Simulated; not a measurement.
# Cd2O2Ni, B3LYP: a self-consistent calculation at fixed positions

Program: an electronic-structure code (development build), plane waves with its own PAW datasets. The cell is a known structure type with other elements put in, then strained and with its atoms displaced. It was generated, and needn't be a real material.

## Input

Lengths are in Å, energies in eV and positions fractional. Keys for the starting density, mixing and convergence are left out.

```yaml
crystal:
  lattice:
    - [3.057671, -0.052859, 0.020026]
    - [-1.574612, 2.650203, -0.019045]
    - [-1.488923, 0.872287, 8.477863]
  atoms:
    - { symbol: Cd, position: [0.236351, 0.902805, 0.65081] }
    - { symbol: Cd, position: [0.89663, 0.230048, 0.372457] }
    - { symbol: O, position: [0.338989, 0.538388, 0.133405] }
    - { symbol: O, position: [0.551389, 0.409837, 0.870096] }
    - { symbol: Ni, position: [0.007395, 0.05707, 0.983951], spin: 2.0 }
kpoints:
  mp_grid: { grid: [7, 7, 2], shift: [0, 0, 0] }
magnetization:
  spin_polarized: true
scf:
  occupations: { method: fermi_dirac, width: 0.0186 }
hamiltonian:
  pseudopotentials: { kind: paw }
  xc: b3lyp
basis:
  ecutwfc: 420
```

## Result

- Free energy: -23518.1606 eV per cell, -4703.6321 eV per atom (its zero depends on the PAW datasets)
- Energy extrapolated to zero smearing: -23518.1606 eV per cell
- Valence electrons: 70
- k-points at the start of the run: 50
- Spin: collinear
- Total spin moment of the cell: about 1.6 μB

Electrons near each atom are the smooth valence density's integral over a sphere (radii in Å: Cd 1.40, O 0.95, Ni 1.38). The spheres may overlap, only waves up to 11 Å⁻¹ are summed, and the values aren't ionic charges. The spin moments are the program's own, from other spheres that don't overlap.

| Atom | Electrons | Spin moment, μB |
|---|---|---|
| Cd 1 | 18.76 | 0.00 |
| Cd 2 | 18.73 | 0.00 |
| O 3 | 5.58 | -0.02 |
| O 4 | 5.72 | 0.08 |
| Ni 5 | 17.99 | 1.41 |

Long-wave Fourier components of the smooth valence density, as its integral over the cell times exp(-iG·r), in electrons:

| h k l | d, Å | Re | Im |
|---|---|---|---|
| 0 0 1 | 8.490 | 0.95 | 3.37 |
| 0 0 2 | 4.245 | 8.58 | 3.83 |
| 0 0 3 | 2.830 | 27.3 | -0.72 |
| 1 -1 -1 | 2.663 | 1.38 | 1.50 |
| 1 -1 0 | 2.631 | 3.65 | 4.54 |
| 0 1 0 | 2.611 | 15.8 | -10.7 |
| 1 0 0 | 2.590 | 17.2 | -7.43 |
| 0 1 1 | 2.565 | -11.5 | 7.55 |
| 1 0 -1 | 2.545 | -10.3 | 5.88 |
| 1 -1 -2 | 2.458 | 26.6 | 3.04 |
| 0 1 -1 | 2.430 | 10.9 | -9.03 |
| 1 0 1 | 2.415 | 12.1 | -5.64 |
| 1 -1 1 | 2.387 | 40.0 | 4.37 |
| 0 1 2 | 2.326 | 28.9 | -10.2 |

This state isn't known to be the ground state.
